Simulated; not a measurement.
# S8Lu4Cd2, r2SCAN: a self-consistent calculation at fixed positions

Program: an electronic-structure code (development build), plane waves with its own PAW datasets. The cell matches entry 1537166 of the Crystallography Open Database, at 1.046 times its volume per atom.

## Input

Lengths are in Å, energies in eV and positions fractional. Keys for the starting density, mixing and convergence are left out.

```yaml
crystal:
  lattice:
    - [0.0, 5.554787, 5.554787]
    - [5.554787, 0.0, 5.554787]
    - [5.554787, 5.554787, 0.0]
  atoms:
    - { symbol: S, position: [0.378, 0.378, 0.378] }
    - { symbol: S, position: [0.384, 0.872, 0.872] }
    - { symbol: S, position: [0.378, 0.378, 0.866] }
    - { symbol: S, position: [0.872, 0.384, 0.872] }
    - { symbol: S, position: [0.866, 0.378, 0.378] }
    - { symbol: S, position: [0.872, 0.872, 0.872] }
    - { symbol: S, position: [0.378, 0.866, 0.378] }
    - { symbol: S, position: [0.872, 0.872, 0.384] }
    - { symbol: Lu, position: [0.625, 0.625, 0.625] }
    - { symbol: Lu, position: [0.125, 0.625, 0.625] }
    - { symbol: Lu, position: [0.625, 0.625, 0.125] }
    - { symbol: Lu, position: [0.625, 0.125, 0.625] }
    - { symbol: Cd, position: [0.0, 0.0, 0.0] }
    - { symbol: Cd, position: [0.25, 0.25, 0.25] }
kpoints:
  mp_grid: { grid: [3, 3, 3], shift: [0.0, 0.0, 0.0] }
magnetization:
  spin_polarized: false
scf:
  occupations: { method: gaussian, width: 0.2072 }
  lower_state_search: "off"
hamiltonian:
  pseudopotentials: { kind: paw }
  xc: r2scan
basis:
  ecutwfc: 500
```

## Result

- Free energy: -82783.9453 eV per cell, -5913.1389 eV per atom (its zero depends on the PAW datasets)
- Energy extrapolated to zero smearing: -82783.9453 eV per cell
- Valence electrons: 188
- k-points at the start of the run: 4
- Spin: not polarised

Electrons near each atom are the smooth valence density's integral over a sphere (radii in Å: S 1.32, Lu 1.40, Cd 1.40). The spheres may overlap, only waves up to 11 Å⁻¹ are summed, and the values aren't ionic charges.

| Atom | Electrons |
|---|---|
| S 1 | 5.44 |
| S 2 | 5.44 |
| S 3 | 5.44 |
| S 4 | 5.44 |
| S 5 | 5.44 |
| S 6 | 5.44 |
| S 7 | 5.44 |
| S 8 | 5.44 |
| Lu 9 | 22.75 |
| Lu 10 | 22.75 |
| Lu 11 | 22.75 |
| Lu 12 | 22.75 |
| Cd 13 | 18.80 |
| Cd 14 | 18.80 |

Long-wave Fourier components of the smooth valence density, as its integral over the cell times exp(-iG·r), in electrons:

| h k l | d, Å | Re | Im |
|---|---|---|---|
| 0 0 1 | 6.414 | -14.6 | 14.6 |
| 0 1 0 | 6.414 | -14.6 | 14.6 |
| 1 0 0 | 6.414 | -14.6 | 14.6 |
| 1 1 1 | 6.414 | -14.6 | -14.6 |
| 0 1 -1 | 3.928 | 30.9 | 0.00 |
| 1 0 -1 | 3.928 | 30.9 | 0.00 |
| 1 1 2 | 3.928 | 30.9 | 0.00 |
| 1 -1 0 | 3.928 | 30.9 | 0.00 |
| 1 2 1 | 3.928 | 30.9 | 0.00 |
| 2 1 1 | 3.928 | 30.9 | 0.00 |
| 1 1 -1 | 3.350 | 39.9 | -39.9 |
| 1 2 0 | 3.350 | 39.9 | 39.9 |
| 2 1 0 | 3.350 | 39.9 | 39.9 |
| 2 2 1 | 3.350 | 39.9 | -39.9 |

This state isn't known to be the ground state.
